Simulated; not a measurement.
# NaCd4Ge3, r2SCAN: a self-consistent calculation at fixed positions

Program: an electronic-structure code (development build), plane waves with its own PAW datasets. The cell is a known structure type with other elements put in, at an estimated volume. It was generated, and needn't be a real material.

## Input

Lengths are in Å, energies in eV and positions fractional. Keys for the starting density, mixing and convergence are left out.

```yaml
crystal:
  lattice:
    - [2.217941, 3.841579, 0.0]
    - [-2.217941, 3.841579, 0.0]
    - [0.0, -2.561053, 11.179824]
  atoms:
    - { symbol: Na, position: [0.5, 0.5, 0.5] }
    - { symbol: Cd, position: [0.09568, 0.09568, 0.28704] }
    - { symbol: Cd, position: [0.90432, 0.90432, 0.71296] }
    - { symbol: Cd, position: [0.29908, 0.29908, 0.89724] }
    - { symbol: Cd, position: [0.70092, 0.70092, 0.10276] }
    - { symbol: Ge, position: [0.22053, 0.22053, 0.66159] }
    - { symbol: Ge, position: [0.77947, 0.77947, 0.33841] }
    - { symbol: Ge, position: [0.0, 0.0, 0.0] }
kpoints:
  mp_grid: { grid: [5, 5, 2], shift: [0.5, 0.5, 0.5] }
magnetization:
  spin_polarized: false
scf:
  occupations: { method: fermi_dirac, width: 0.0207 }
  lower_state_search: "off"
hamiltonian:
  pseudopotentials: { kind: paw }
  xc: r2scan
basis:
  ecutwfc: 500
```

## Result

- Free energy: -47469.1183 eV per cell, -5933.6398 eV per atom (its zero depends on the PAW datasets)
- Energy extrapolated to zero smearing: -47469.1171 eV per cell
- Valence electrons: 131
- k-points at the start of the run: 15
- Spin: not polarised

Electrons near each atom are the smooth valence density's integral over a sphere (radii in Å: Na 1.40, Cd 1.40, Ge 1.40). The spheres may overlap, only waves up to 11 Å⁻¹ are summed, and the values aren't ionic charges.

| Atom | Electrons |
|---|---|
| Na 1 | 8.29 |
| Cd 2 | 18.85 |
| Cd 3 | 18.85 |
| Cd 4 | 18.72 |
| Cd 5 | 18.72 |
| Ge 6 | 12.95 |
| Ge 7 | 12.95 |
| Ge 8 | 12.83 |

Long-wave Fourier components of the smooth valence density, as its integral over the cell times exp(-iG·r), in electrons:

| h k l | d, Å | Re | Im |
|---|---|---|---|
| 0 0 1 | 11.180 | 12.5 | 0.00 |
| 0 0 2 | 5.590 | -12.4 | 0.00 |
| 1 0 0 | 3.817 | 23.7 | 0.00 |
| 0 1 0 | 3.817 | 23.7 | 0.00 |
| 1 1 -1 | 3.817 | 23.7 | 0.00 |
| 1 0 -1 | 3.745 | -16.1 | 0.00 |
| 0 1 -1 | 3.745 | -16.1 | 0.00 |
| 1 1 0 | 3.745 | -16.1 | 0.00 |
| 0 0 3 | 3.727 | 33.9 | 0.00 |
| 1 0 1 | 3.493 | 20.9 | 0.00 |
| 0 1 1 | 3.493 | 20.9 | 0.00 |
| 1 1 -2 | 3.493 | 20.9 | 0.00 |
| 1 0 -2 | 3.334 | -37.4 | 0.00 |
| 0 1 -2 | 3.334 | -37.4 | 0.00 |

This state isn't known to be the ground state.
